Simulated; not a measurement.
# Pd3Tl3Dy3, r2SCAN: a self-consistent calculation at fixed positions

Program: an electronic-structure code (development build), plane waves with its own PAW datasets. The cell is strained, with displaced atoms. It was generated, and needn't be a real material.

## Input

Lengths are in Å, energies in eV and positions fractional. Keys for the starting density, mixing and convergence are left out.

```yaml
crystal:
  lattice:
    - [7.869475, -0.001816, 0.033192]
    - [-3.93631, 6.788156, -0.01812]
    - [0.016037, -0.00085, 3.833749]
  atoms:
    - { symbol: Pd, position: [0.986875, 0.979981, 0.42335] }
    - { symbol: Pd, position: [0.296513, 0.661133, 0.000463] }
    - { symbol: Pd, position: [0.696929, 0.358226, 0.979792] }
    - { symbol: Tl, position: [0.227767, 0.97782, 0.982324] }
    - { symbol: Tl, position: [0.770139, 0.810695, 0.985082] }
    - { symbol: Tl, position: [0.005319, 0.255521, 0.01308] }
    - { symbol: Dy, position: [0.607563, 0.021651, 0.519952] }
    - { symbol: Dy, position: [0.402576, 0.413698, 0.484133] }
    - { symbol: Dy, position: [0.013739, 0.604548, 0.475627] }
kpoints:
  mp_grid: { grid: [3, 3, 5], shift: [0.0, 0.0, 0.0] }
magnetization:
  spin_polarized: false
scf:
  occupations: { method: fermi_dirac }
hamiltonian:
  pseudopotentials: { kind: paw }
  xc: r2scan
basis:
  ecutwfc: 500
```

## Result

- Free energy: -87177.4071 eV per cell, -9686.3786 eV per atom (its zero depends on the PAW datasets)
- Energy extrapolated to zero smearing: -87176.8988 eV per cell
- Valence electrons: 153
- k-points at the start of the run: 23
- Spin: not polarised

Electrons near each atom are the smooth valence density's integral over a sphere (radii in Å: Pd 1.40, Tl 1.40, Dy 1.40). The spheres may overlap, only waves up to 11 Å⁻¹ are summed, and the values aren't ionic charges.

| Atom | Electrons |
|---|---|
| Pd 1 | 17.80 |
| Pd 2 | 17.39 |
| Pd 3 | 17.30 |
| Tl 4 | 11.52 |
| Tl 5 | 11.67 |
| Tl 6 | 11.50 |
| Dy 7 | 17.80 |
| Dy 8 | 17.75 |
| Dy 9 | 17.90 |

Long-wave Fourier components of the smooth valence density, as its integral over the cell times exp(-iG·r), in electrons:

| h k l | d, Å | Re | Im |
|---|---|---|---|
| 1 -1 0 | 6.809 | -4.76 | 1.32 |
| 1 0 0 | 6.807 | 9.85 | 0.17 |
| 0 1 0 | 6.787 | 0.52 | 3.26 |
| 2 -1 0 | 3.935 | 11.0 | -10.5 |
| 1 -2 0 | 3.923 | 14.6 | 11.9 |
| 1 1 0 | 3.922 | 19.0 | 23.1 |
| 0 0 1 | 3.834 | -2.41 | -5.45 |
| 2 -2 0 | 3.405 | 22.3 | 3.82 |
| 2 0 0 | 3.403 | 5.57 | -2.37 |
| 0 2 0 | 3.394 | 21.1 | 7.50 |
| 1 -1 1 | 3.351 | -8.95 | -6.40 |
| 1 0 1 | 3.350 | -4.14 | -10.1 |
| 0 1 -1 | 3.339 | -8.20 | 1.85 |
| 0 1 1 | 3.337 | -5.40 | -0.58 |

A later search on this cell and these settings reached a state 1.4 meV per atom lower, so the state above isn't the ground state.
